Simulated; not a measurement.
# Br6C2H2, r2SCAN: a self-consistent calculation at fixed positions

Program: an electronic-structure code (development build), plane waves with its own PAW datasets. The cell is strained, with displaced atoms. It was generated, and needn't be a real material.

## Input

Lengths are in Å, energies in eV and positions fractional. Keys for the starting density, mixing and convergence are left out.

```yaml
crystal:
  lattice:
    - [3.216118, 5.488187, -0.00759]
    - [-3.25451, 5.510352, -0.001138]
    - [-0.007434, -0.005805, 7.31671]
  atoms:
    - { symbol: Br, position: [0.69081, 0.938993, 0.007448] }
    - { symbol: Br, position: [0.048034, 0.627483, 0.505489] }
    - { symbol: Br, position: [0.369165, 0.690689, 0.007328] }
    - { symbol: Br, position: [0.306617, 0.07294, 0.491315] }
    - { symbol: Br, position: [0.937442, 0.363654, 0.994002] }
    - { symbol: Br, position: [0.638873, 0.300549, 0.495158] }
    - { symbol: C, position: [0.665703, 0.657854, 0.078555] }
    - { symbol: C, position: [0.337469, 0.329179, 0.581393] }
    - { symbol: H, position: [0.656576, 0.659782, 0.224569] }
    - { symbol: H, position: [0.32977, 0.322066, 0.729905] }
kpoints:
  mp_grid: { grid: [3, 3, 3], shift: [0.0, 0.0, 0.5] }
magnetization:
  spin_polarized: false
scf:
  occupations: { method: fermi_dirac, width: 0.0435 }
  lower_state_search: "off"
hamiltonian:
  pseudopotentials: { kind: paw }
  xc: r2scan
basis:
  ecutwfc: 500
```

## Result

- Free energy: -17291.8272 eV per cell, -1729.1827 eV per atom (its zero depends on the PAW datasets)
- Energy extrapolated to zero smearing: -17291.8272 eV per cell
- Valence electrons: 52
- k-points at the start of the run: 14
- Spin: not polarised

Electrons near each atom are the smooth valence density's integral over a sphere (radii in Å: Br 1.40, C 1.06, H 0.66). The spheres may overlap, only waves up to 11 Å⁻¹ are summed, and the values aren't ionic charges.

| Atom | Electrons |
|---|---|
| Br 1 | 6.16 |
| Br 2 | 6.14 |
| Br 3 | 6.26 |
| Br 4 | 6.28 |
| Br 5 | 6.17 |
| Br 6 | 6.17 |
| C 7 | 4.11 |
| C 8 | 4.07 |
| H 9 | 0.90 |
| H 10 | 0.87 |

Long-wave Fourier components of the smooth valence density, as its integral over the cell times exp(-iG·r), in electrons:

| h k l | d, Å | Re | Im |
|---|---|---|---|
| 0 0 1 | 7.317 | 0.04 | -0.57 |
| 0 1 0 | 5.594 | -5.28 | -0.83 |
| 1 0 0 | 5.560 | -5.05 | 0.62 |
| 1 1 0 | 5.499 | -5.62 | -0.20 |
| 0 1 1 | 4.446 | 3.61 | 9.89 |
| 0 1 -1 | 4.442 | -3.82 | 10.6 |
| 1 0 -1 | 4.432 | -3.94 | 8.74 |
| 1 0 1 | 4.421 | 3.13 | 10.2 |
| 1 1 -1 | 4.399 | 4.66 | -9.73 |
| 1 1 1 | 4.393 | -2.79 | -10.4 |
| 0 0 2 | 3.658 | 23.8 | -5.17 |
| 1 -1 0 | 3.235 | -2.49 | -0.19 |
| 1 2 0 | 3.199 | -2.47 | 0.73 |
| 2 1 0 | 3.180 | -2.57 | 0.45 |

This state isn't known to be the ground state.
